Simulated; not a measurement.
# Al2P2O6H2, r2SCAN: a self-consistent calculation at fixed positions

Program: an electronic-structure code (development build), plane waves with its own PAW datasets. The cell is disordered. It was generated, and needn't be a real material.

## Input

Lengths are in Å, energies in eV and positions fractional. Keys for the starting density, mixing and convergence are left out.

```yaml
crystal:
  lattice:
    - [4.710238, 0.661316, 0.422804]
    - [-0.527468, 5.909852, -0.262775]
    - [0.704845, -1.327106, 5.850214]
  atoms:
    - { symbol: Al, position: [0.709502, 0.749309, 0.285833] }
    - { symbol: Al, position: [0.221968, 0.446939, 0.30475] }
    - { symbol: P, position: [0.179982, 0.90568, 0.016188] }
    - { symbol: P, position: [0.954874, 0.49181, 0.80113] }
    - { symbol: O, position: [0.854602, 0.177252, 0.466011] }
    - { symbol: O, position: [0.296442, 0.073696, 0.435999] }
    - { symbol: O, position: [0.758853, 0.297756, 0.18138] }
    - { symbol: O, position: [0.680181, 0.991773, 0.932143] }
    - { symbol: O, position: [0.335713, 0.233167, 0.860904] }
    - { symbol: O, position: [0.527363, 0.466592, 0.620504] }
    - { symbol: H, position: [0.722431, 0.737652, 0.664471] }
    - { symbol: H, position: [0.619426, 0.02462, 0.645132] }
kpoints:
  mp_grid: { grid: [4, 3, 3], shift: [0.5, 0.5, 0.0] }
magnetization:
  spin_polarized: false
scf:
  occupations: { method: fermi_dirac, width: 0.0557 }
  lower_state_search: "off"
hamiltonian:
  pseudopotentials: { kind: paw }
  xc: r2scan
basis:
  ecutwfc: 500
```

## Result

- Free energy: -6014.4032 eV per cell, -501.2003 eV per atom (its zero depends on the PAW datasets)
- Energy extrapolated to zero smearing: -6014.3706 eV per cell
- Valence electrons: 54
- k-points at the start of the run: 18
- Spin: not polarised

Electrons near each atom are the smooth valence density's integral over a sphere (radii in Å: Al 1.40, P 1.39, O 0.95, H 0.66). The spheres may overlap, only waves up to 11 Å⁻¹ are summed, and the values aren't ionic charges.

| Atom | Electrons |
|---|---|
| Al 1 | 1.51 |
| Al 2 | 1.41 |
| P 3 | 3.67 |
| P 4 | 3.73 |
| O 5 | 5.25 |
| O 6 | 5.28 |
| O 7 | 5.30 |
| O 8 | 5.28 |
| O 9 | 5.29 |
| O 10 | 5.29 |
| H 11 | 0.45 |
| H 12 | 0.37 |

Long-wave Fourier components of the smooth valence density, as its integral over the cell times exp(-iG·r), in electrons:

| h k l | d, Å | Re | Im |
|---|---|---|---|
| 0 0 1 | 5.706 | -0.78 | 3.14 |
| 0 1 0 | 5.688 | 4.95 | -15.4 |
| 0 1 -1 | 4.762 | 4.35 | 6.86 |
| 1 0 0 | 4.683 | -4.70 | 4.86 |
| 1 0 1 | 4.014 | 3.30 | -3.90 |
| 1 1 0 | 3.802 | 1.76 | -0.79 |
| 0 1 1 | 3.555 | 0.97 | 0.05 |
| 1 -1 1 | 3.475 | -4.04 | 7.72 |
| 1 -1 0 | 3.454 | -0.94 | -3.40 |
| 1 0 -1 | 3.323 | -2.22 | 6.01 |
| 1 1 -1 | 3.217 | -0.28 | 13.0 |
| 1 1 1 | 3.114 | -11.5 | 0.33 |
| 0 1 -2 | 2.902 | 6.48 | -11.4 |
| 0 2 -1 | 2.895 | -1.96 | 2.24 |

This state isn't known to be the ground state.
